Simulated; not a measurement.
# Se4Ga2Ti, r2SCAN: a self-consistent calculation at fixed positions

Program: an electronic-structure code (development build), plane waves with its own PAW datasets. The cell is a known structure type with other elements put in, at an estimated volume. It was generated, and needn't be a real material.

## Input

Lengths are in Å, energies in eV and positions fractional. Keys for the starting density, mixing and convergence are left out.

```yaml
crystal:
  lattice:
    - [0.0, 5.60357432, 0.0]
    - [5.60357432, 0.0, 0.0]
    - [2.80178666, 2.80178666, -5.23475068]
  atoms:
    - { symbol: Se, position: [0.39, 0.38, 0.74] }
    - { symbol: Se, position: [0.62, 0.13, 0.26] }
    - { symbol: Se, position: [0.87, 0.88, 0.74] }
    - { symbol: Se, position: [0.12, 0.61, 0.26] }
    - { symbol: Ga, position: [0.75, 0.25, 0.5] }
    - { symbol: Ga, position: [0.5, 0.5, 0.0] }
    - { symbol: Ti, position: [0.0, 0.0, 0.0] }
kpoints:
  mp_grid: { grid: [4, 4, 4], shift: [0.0, 0.0, 0.0] }
magnetization:
  spin_polarized: false
scf:
  occupations: { method: cold, width: 0.015 }
  lower_state_search: "off"
hamiltonian:
  pseudopotentials: { kind: paw }
  xc: r2scan
basis:
  ecutwfc: 500
```

## Result

- Free energy: -32001.6464 eV per cell, -4571.6638 eV per atom (its zero depends on the PAW datasets)
- Energy extrapolated to zero smearing: -32001.6462 eV per cell
- Valence electrons: 102
- k-points at the start of the run: 14
- Spin: not polarised

Electrons near each atom are the smooth valence density's integral over a sphere (radii in Å: Se 1.40, Ga 1.40, Ti 1.40). The spheres may overlap, only waves up to 11 Å⁻¹ are summed, and the values aren't ionic charges.

| Atom | Electrons |
|---|---|
| Se 1 | 15.26 |
| Se 2 | 15.26 |
| Se 3 | 15.26 |
| Se 4 | 15.26 |
| Ga 5 | 12.48 |
| Ga 6 | 12.31 |
| Ti 7 | 11.01 |

Long-wave Fourier components of the smooth valence density, as its integral over the cell times exp(-iG·r), in electrons:

| h k l | d, Å | Re | Im |
|---|---|---|---|
| 0 0 1 | 5.235 | 6.32 | 0.00 |
| 0 1 0 | 4.940 | -2.54 | -12.2 |
| 0 1 1 | 4.940 | -2.54 | 12.2 |
| 1 0 0 | 4.940 | -2.54 | 12.2 |
| 1 0 1 | 4.940 | -2.54 | -12.2 |
| 1 1 1 | 3.962 | 8.64 | 0.00 |
| 1 -1 0 | 3.962 | 8.64 | 0.00 |
| 1 1 0 | 3.159 | 26.1 | 45.0 |
| 1 1 2 | 3.159 | 26.1 | -45.0 |
| 1 -1 1 | 3.159 | 26.1 | 45.0 |
| 1 -1 -1 | 3.159 | 26.1 | -45.0 |
| 0 1 2 | 2.962 | -0.72 | -7.97 |
| 0 1 -1 | 2.962 | -0.72 | 7.97 |
| 1 0 2 | 2.962 | -0.72 | 7.97 |

This state isn't known to be the ground state.
